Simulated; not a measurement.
# Ru, a composed functional: a self-consistent calculation at fixed positions

Program: an electronic-structure code (development build), plane waves with its own PAW datasets. The cell is a known structure type with other elements put in, then strained and with its atoms displaced. It was generated, and needn't be a real material.

## Input

Lengths are in Å, energies in eV and positions fractional. Keys for the starting density, mixing and convergence are left out.

```yaml
crystal:
  lattice:
    - [-0.010587, 1.870201, 1.875775]
    - [1.963029, -0.030623, 1.895812]
    - [1.990557, 1.917767, -0.058152]
  atoms:
    - { symbol: Ru, position: [0.999307, 0.96719, 0.019673] }
kpoints:
  mp_grid: { grid: [8, 8, 8], shift: [0.0, 0.0, 0.5] }
magnetization:
  spin_polarized: false
scf:
  occupations: { method: fermi_dirac }
  lower_state_search: "off"
hamiltonian:
  pseudopotentials: { kind: paw }
  xc: { exchange: r2scan, correlation: pbe }
basis:
  ecutwfc: 500
```

## Result

- Free energy: -5889.9023 eV per cell, -5889.9023 eV per atom (its zero depends on the PAW datasets)
- Energy extrapolated to zero smearing: -5889.8828 eV per cell
- Valence electrons: 16
- k-points at the start of the run: 256
- Spin: not polarised

Electrons near each atom are the smooth valence density's integral over a sphere (radii in Å: Ru 1.40). The spheres may overlap, only waves up to 11 Å⁻¹ are summed, and the values aren't ionic charges.

| Atom | Electrons |
|---|---|
| Ru 1 | 15.24 |

Long-wave Fourier components of the smooth valence density, as its integral over the cell times exp(-iG·r), in electrons:

| h k l | d, Å | Re | Im |
|---|---|---|---|
| 0 0 1 | 2.286 | 6.99 | -0.87 |
| 0 1 0 | 2.244 | 6.70 | 1.40 |
| 1 0 0 | 2.210 | 6.70 | 0.03 |
| 1 1 1 | 2.194 | 6.60 | 0.57 |
| 0 1 1 | 1.982 | 5.63 | 0.47 |
| 1 1 0 | 1.913 | 5.20 | 1.11 |
| 1 0 1 | 1.908 | 5.25 | -0.63 |
| 1 0 -1 | 1.390 | 2.46 | 0.32 |
| 1 1 2 | 1.380 | 2.42 | -0.09 |
| 0 1 -1 | 1.379 | 2.31 | 0.79 |
| 1 -1 0 | 1.369 | 2.31 | -0.47 |
| 1 2 1 | 1.363 | 2.23 | 0.67 |
| 2 1 1 | 1.324 | 2.10 | 0.19 |
| 0 1 2 | 1.201 | 1.41 | -0.06 |

This state isn't known to be the ground state.
